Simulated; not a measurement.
# Cl4TmEu2, PBE: a self-consistent calculation at fixed positions

Program: an electronic-structure code (development build), plane waves with its own PAW datasets. The cell is a known structure type with other elements put in, then strained and with its atoms displaced. It was generated, and needn't be a real material.

## Input

Lengths are in Å, energies in eV and positions fractional. Keys for the starting density, mixing and convergence are left out.

```yaml
crystal:
  lattice:
    - [0.00084, 4.815079, -0.205122]
    - [5.262493, 0.00084, -0.071025]
    - [2.744338, 2.733358, -8.101635]
  atoms:
    - { symbol: Cl, position: [0.152553, 0.166252, 0.683306] }
    - { symbol: Cl, position: [0.853542, 0.877972, 0.255634] }
    - { symbol: Tm, position: [0.978157, 0.051808, 0.973595] }
    - { symbol: Eu, position: [0.412678, 0.359139, 0.271377] }
    - { symbol: Eu, position: [0.667909, 0.660702, 0.718591] }
    - { symbol: Cl, position: [0.01869, 0.469286, 0.01557] }
    - { symbol: Cl, position: [0.504032, 0.028333, 0.968889] }
kpoints:
  mp_grid: { grid: [4, 4, 3], shift: [0.0, 0.0, 0.0] }
magnetization:
  spin_polarized: false
scf:
  occupations: { method: fermi_dirac }
  lower_state_search: "off"
hamiltonian:
  pseudopotentials: { kind: paw }
  xc: pbe
basis:
  ecutwfc: 420
```

## Result

- Free energy: -34756.8113 eV per cell, -4965.2588 eV per atom (its zero depends on the PAW datasets)
- Energy extrapolated to zero smearing: -34755.7544 eV per cell
- Valence electrons: 85
- k-points at the start of the run: 26
- Spin: not polarised

Electrons near each atom are the smooth valence density's integral over a sphere (radii in Å: Cl 1.28, Tm 1.40, Eu 1.40). The spheres may overlap, only waves up to 11 Å⁻¹ are summed, and the values aren't ionic charges.

| Atom | Electrons |
|---|---|
| Cl 1 | 6.32 |
| Cl 2 | 6.36 |
| Tm 3 | 21.69 |
| Eu 4 | 14.70 |
| Eu 5 | 14.71 |
| Cl 6 | 6.36 |
| Cl 7 | 6.43 |

Long-wave Fourier components of the smooth valence density, as its integral over the cell times exp(-iG·r), in electrons:

| h k l | d, Å | Re | Im |
|---|---|---|---|
| 0 0 1 | 7.940 | 25.8 | 3.44 |
| 0 1 1 | 5.036 | 7.60 | -2.66 |
| 0 1 0 | 4.953 | 9.88 | -8.26 |
| 1 0 1 | 4.707 | 10.3 | 8.33 |
| 1 0 0 | 4.495 | 7.92 | 6.48 |
| 0 0 2 | 3.970 | -4.01 | 2.21 |
| 0 1 2 | 3.784 | 28.5 | -0.93 |
| 1 0 2 | 3.714 | 28.2 | -1.69 |
| 0 1 -1 | 3.681 | 27.9 | -10.5 |
| 1 -1 0 | 3.550 | 37.1 | 5.31 |
| 1 1 1 | 3.545 | 38.5 | -6.17 |
| 1 0 -1 | 3.418 | 26.5 | -2.96 |
| 1 1 2 | 3.338 | 4.28 | 2.57 |
| 1 -1 1 | 3.293 | -1.57 | 10.6 |

This state isn't known to be the ground state.
